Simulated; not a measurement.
# Ce3CoBr3, PBEsol: a self-consistent calculation at fixed positions

Program: an electronic-structure code (development build), plane waves with its own PAW datasets. The cell is a known structure type with other elements put in, at an estimated volume. It was generated, and needn't be a real material.

## Input

Lengths are in Å, energies in eV and positions fractional. Keys for the starting density, mixing and convergence are left out.

```yaml
crystal:
  lattice:
    - [5.906533, 0.0, 0.0]
    - [0.0, 5.906533, 0.0]
    - [0.0, 0.0, 5.906533]
  atoms:
    - { symbol: Ce, position: [0.5, 0.5, 0.0] }
    - { symbol: Ce, position: [0.0, 0.5, 0.5] }
    - { symbol: Ce, position: [0.5, 0.0, 0.5] }
    - { symbol: Co, position: [0.5, 0.5, 0.5] }
    - { symbol: Br, position: [0.5, 0.0, 0.0] }
    - { symbol: Br, position: [0.0, 0.5, 0.0] }
    - { symbol: Br, position: [0.0, 0.0, 0.5] }
kpoints:
  mp_grid: { grid: [3, 3, 3], shift: [0.0, 0.0, 0.0] }
magnetization:
  spin_polarized: false
scf:
  occupations: { method: fermi_dirac }
  lower_state_search: "off"
hamiltonian:
  pseudopotentials: { kind: paw }
  xc: pbesol
basis:
  ecutwfc: 420
```

## Result

- Free energy: -32763.3931 eV per cell, -4680.4847 eV per atom (its zero depends on the PAW datasets)
- Energy extrapolated to zero smearing: -32762.9685 eV per cell
- Valence electrons: 74
- k-points at the start of the run: 4
- Spin: not polarised

Electrons near each atom are the smooth valence density's integral over a sphere (radii in Å: Ce 1.40, Co 1.39, Br 1.40). The spheres may overlap, only waves up to 11 Å⁻¹ are summed, and the values aren't ionic charges.

| Atom | Electrons |
|---|---|
| Ce 1 | 9.36 |
| Ce 2 | 9.36 |
| Ce 3 | 9.36 |
| Co 4 | 16.45 |
| Br 5 | 6.16 |
| Br 6 | 6.16 |
| Br 7 | 6.16 |

Long-wave Fourier components of the smooth valence density, as its integral over the cell times exp(-iG·r), in electrons:

| h k l | d, Å | Re | Im |
|---|---|---|---|
| 0 0 1 | 5.907 | -19.4 | 0.00 |
| 0 1 0 | 5.907 | -19.4 | 0.00 |
| 1 0 0 | 5.907 | -19.4 | 0.00 |
| 0 1 1 | 4.176 | 3.21 | 0.00 |
| 0 1 -1 | 4.176 | 3.21 | 0.00 |
| 1 0 1 | 4.176 | 3.21 | 0.00 |
| 1 0 -1 | 4.176 | 3.21 | 0.00 |
| 1 1 0 | 4.176 | 3.21 | 0.00 |
| 1 -1 0 | 4.176 | 3.21 | 0.00 |
| 1 1 1 | 3.410 | -7.20 | 0.00 |
| 1 1 -1 | 3.410 | -7.20 | 0.00 |
| 1 -1 1 | 3.410 | -7.20 | 0.00 |
| 1 -1 -1 | 3.410 | -7.20 | 0.00 |
| 0 0 2 | 2.953 | 34.1 | 0.00 |

This state isn't known to be the ground state.
